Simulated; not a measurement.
# Ti2Cd2, ωPBEh: a self-consistent calculation at fixed positions

Program: an electronic-structure code (development build), plane waves with its own PAW datasets. The cell is strained, with displaced atoms. It was generated, and needn't be a real material.

## Input

Lengths are in Å, energies in eV and positions fractional. Keys for the starting density, mixing and convergence are left out.

```yaml
crystal:
  lattice:
    - [2.841144, 0.01315, 0.013477]
    - [0.01315, 2.872624, -0.002034]
    - [0.041554, -0.006271, 8.841979]
  atoms:
    - { symbol: Ti, position: [0.004442, 0.467636, 0.599203], spin: 1.0 }
    - { symbol: Ti, position: [0.501065, 0.00193, 0.395906], spin: 1.0 }
    - { symbol: Cd, position: [0.959949, 0.535123, 0.135699] }
    - { symbol: Cd, position: [0.508212, 0.020595, 0.882543] }
kpoints:
  mp_grid: { grid: [4, 4, 1], shift: [0, 0, 0] }
magnetization:
  spin_polarized: true
scf:
  occupations: { method: fermi_dirac }
hamiltonian:
  pseudopotentials: { kind: paw }
  xc: wpbeh
basis:
  ecutwfc: 420
```

## Result

The hybrid ran on the mesh above. Its free energy and density were then corrected to a 6×6×2 mesh, by adding the change that a PBE run showed between the two meshes.

- Free energy: -21510.5851 eV per cell, -5377.6463 eV per atom (its zero depends on the PAW datasets)
- Valence electrons: 64
- k-points at the start of the run: 10
- Spin: collinear
- Total spin moment of the cell: about -0.1 μB

Electrons near each atom are the smooth valence density's integral over a sphere (radii in Å: Ti 1.40, Cd 1.40). The spheres may overlap, only waves up to 11 Å⁻¹ are summed, and the values aren't ionic charges. The spin moments are the program's own, from other spheres that don't overlap.

| Atom | Electrons | Spin moment, μB |
|---|---|---|
| Ti 1 | 10.95 | -0.01 |
| Ti 2 | 11.00 | -0.01 |
| Cd 3 | 18.94 | 0.00 |
| Cd 4 | 18.88 | 0.00 |

Long-wave Fourier components of the smooth valence density, as its integral over the cell times exp(-iG·r), in electrons:

| h k l | d, Å | Re | Im |
|---|---|---|---|
| 0 0 1 | 8.842 | 8.48 | -1.80 |
| 0 0 2 | 4.421 | 4.87 | 0.26 |
| 0 0 3 | 2.947 | -14.5 | 3.53 |
| 0 1 0 | 2.873 | 0.37 | -0.33 |
| 1 0 0 | 2.841 | -0.41 | 3.76 |
| 0 1 -1 | 2.733 | -2.75 | -8.07 |
| 0 1 1 | 2.731 | 5.06 | 11.6 |
| 1 0 1 | 2.712 | 0.67 | -7.07 |
| 1 0 -1 | 2.697 | -3.41 | 12.3 |
| 0 1 -2 | 2.410 | -0.61 | -34.0 |
| 0 1 2 | 2.407 | 5.06 | 32.2 |
| 1 0 2 | 2.400 | -0.17 | -33.5 |
| 1 0 -2 | 2.380 | -4.14 | 32.5 |
| 0 0 4 | 2.210 | -28.9 | 4.14 |

This state isn't known to be the ground state.
